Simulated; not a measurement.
# Co2Sb2S2, PBE: a self-consistent calculation at fixed positions

Program: an electronic-structure code (development build), plane waves with its own PAW datasets. The cell is a slab in vacuum. It was generated, and needn't be a real material.

## Input

Lengths are in Å, energies in eV and positions fractional. Keys for the starting density, mixing and convergence are left out.

```yaml
crystal:
  lattice:
    - [5.00867, 0.0, 0.0]
    - [0.009745, -3.719241, 0.0]
    - [0.0, 0.0, 21.73246482]
  atoms:
    - { symbol: Co, position: [0.269436, 0.021251, 0.56490727], spin: 3.0 }
    - { symbol: Co, position: [0.721809, 0.490776, 0.42574152], spin: 3.0 }
    - { symbol: Sb, position: [0.04696, 0.013769, 0.39111993] }
    - { symbol: Sb, position: [0.953431, 0.487603, 0.53124266] }
    - { symbol: S, position: [0.466183, 0.01831, 0.46632099] }
    - { symbol: S, position: [0.533618, 0.50015, 0.60888008] }
kpoints:
  mp_grid: { grid: [4, 5, 1], shift: [0.0, 0.0, 0.0] }
magnetization:
  spin_polarized: true
scf:
  occupations: { method: fermi_dirac }
hamiltonian:
  pseudopotentials: { kind: paw }
  xc: pbe
efield:
  axis: 3
  dipole_correction: true
  amplitude: 0.022
basis:
  ecutwfc: 420
```

## Result

- Free energy: -25024.5031 eV per cell, -4170.7505 eV per atom (its zero depends on the PAW datasets)
- Energy extrapolated to zero smearing: -25024.4049 eV per cell
- Valence electrons: 76
- k-points at the start of the run: 11
- Spin: collinear
- Total spin moment of the cell: about 2.3 μB

Electrons near each atom are the smooth valence density's integral over a sphere (radii in Å: Co 1.39, Sb 1.40, S 1.32). The spheres may overlap, only waves up to 11 Å⁻¹ are summed, and the values aren't ionic charges. The spin moments are the program's own, from other spheres that don't overlap.

| Atom | Electrons | Spin moment, μB |
|---|---|---|
| Co 1 | 16.54 | 1.45 |
| Co 2 | 16.62 | 0.72 |
| Sb 3 | 13.03 | -0.03 |
| Sb 4 | 13.07 | -0.02 |
| S 5 | 5.30 | 0.04 |
| S 6 | 5.15 | 0.09 |

Long-wave Fourier components of the smooth valence density, as its integral over the cell times exp(-iG·r), in electrons:

| h k l | d, Å | Re | Im |
|---|---|---|---|
| 0 0 1 | 21.733 | -66.9 | -4.85 |
| 0 0 2 | 10.866 | 43.4 | 6.55 |
| 0 0 3 | 7.244 | -14.9 | -3.69 |
| 0 0 4 | 5.433 | -9.13 | -2.77 |
| 1 0 0 | 5.009 | 9.81 | -0.09 |
| 1 0 1 | 4.881 | 0.37 | -6.48 |
| 1 0 -1 | 4.881 | -17.3 | 6.34 |
| 1 0 2 | 4.549 | -11.3 | 8.68 |
| 1 0 -2 | 4.549 | 21.6 | -7.85 |
| 0 0 5 | 4.346 | 23.0 | 10.2 |
| 1 0 3 | 4.120 | 19.9 | -4.47 |
| 1 0 -3 | 4.120 | -23.0 | 3.21 |
| 0 1 0 | 3.719 | -0.18 | -4.75 |
| 1 0 4 | 3.683 | -23.1 | -4.37 |

This state isn't known to be the ground state.
